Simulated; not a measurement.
# Rh2P, PBE0: a self-consistent calculation at fixed positions

Program: an electronic-structure code (development build), plane waves with its own PAW datasets. The cell matches entry 1011344 of the Crystallography Open Database, at 0.978 times its volume per atom.

## Input

Lengths are in Å, energies in eV and positions fractional. Keys for the starting density, mixing and convergence are left out.

```yaml
crystal:
  lattice:
    - [0.0, 2.731739, 2.731739]
    - [2.731739, 0.0, 2.731739]
    - [2.731739, 2.731739, 0.0]
  atoms:
    - { symbol: Rh, position: [0.25, 0.25, 0.25] }
    - { symbol: Rh, position: [0.75, 0.75, 0.75] }
    - { symbol: P, position: [0.0, 0.0, 0.0] }
kpoints:
  mp_grid: { grid: [3, 3, 3], shift: [0, 0, 0] }
magnetization:
  spin_polarized: false
scf:
  occupations: { method: fermi_dirac }
hamiltonian:
  pseudopotentials: { kind: paw }
  xc: pbe0
basis:
  ecutwfc: 420
```

## Result

The hybrid ran on the mesh above. Its free energy and density were then corrected to a 6×6×6 mesh, by adding the change that a PBE run showed between the two meshes.

- Free energy: -13567.5739 eV per cell, -4522.5246 eV per atom (its zero depends on the PAW datasets)
- Valence electrons: 39
- k-points at the start of the run: 4
- Spin: not polarised

Electrons near each atom are the smooth valence density's integral over a sphere (radii in Å: Rh 1.40, P 1.39). The spheres may overlap, only waves up to 11 Å⁻¹ are summed, and the values aren't ionic charges.

| Atom | Electrons |
|---|---|
| Rh 1 | 16.73 |
| Rh 2 | 16.73 |
| P 3 | 5.57 |

Long-wave Fourier components of the smooth valence density, as its integral over the cell times exp(-iG·r), in electrons:

| h k l | d, Å | Re | Im |
|---|---|---|---|
| 0 0 1 | 3.154 | 1.89 | 0.00 |
| 0 1 0 | 3.154 | 1.89 | 0.00 |
| 1 0 0 | 3.154 | 1.89 | 0.00 |
| 1 1 1 | 3.154 | 1.89 | 0.00 |
| 0 1 1 | 2.732 | -18.3 | 0.00 |
| 1 0 1 | 2.732 | -18.3 | 0.00 |
| 1 1 0 | 2.732 | -18.3 | 0.00 |
| 0 1 -1 | 1.932 | 12.8 | 0.00 |
| 1 0 -1 | 1.932 | 12.8 | 0.00 |
| 1 1 2 | 1.932 | 12.8 | 0.00 |
| 1 2 1 | 1.932 | 12.8 | 0.00 |
| 1 -1 0 | 1.932 | 12.8 | 0.00 |
| 2 1 1 | 1.932 | 12.8 | 0.00 |
| 0 1 2 | 1.647 | -0.19 | 0.00 |

This state isn't known to be the ground state.
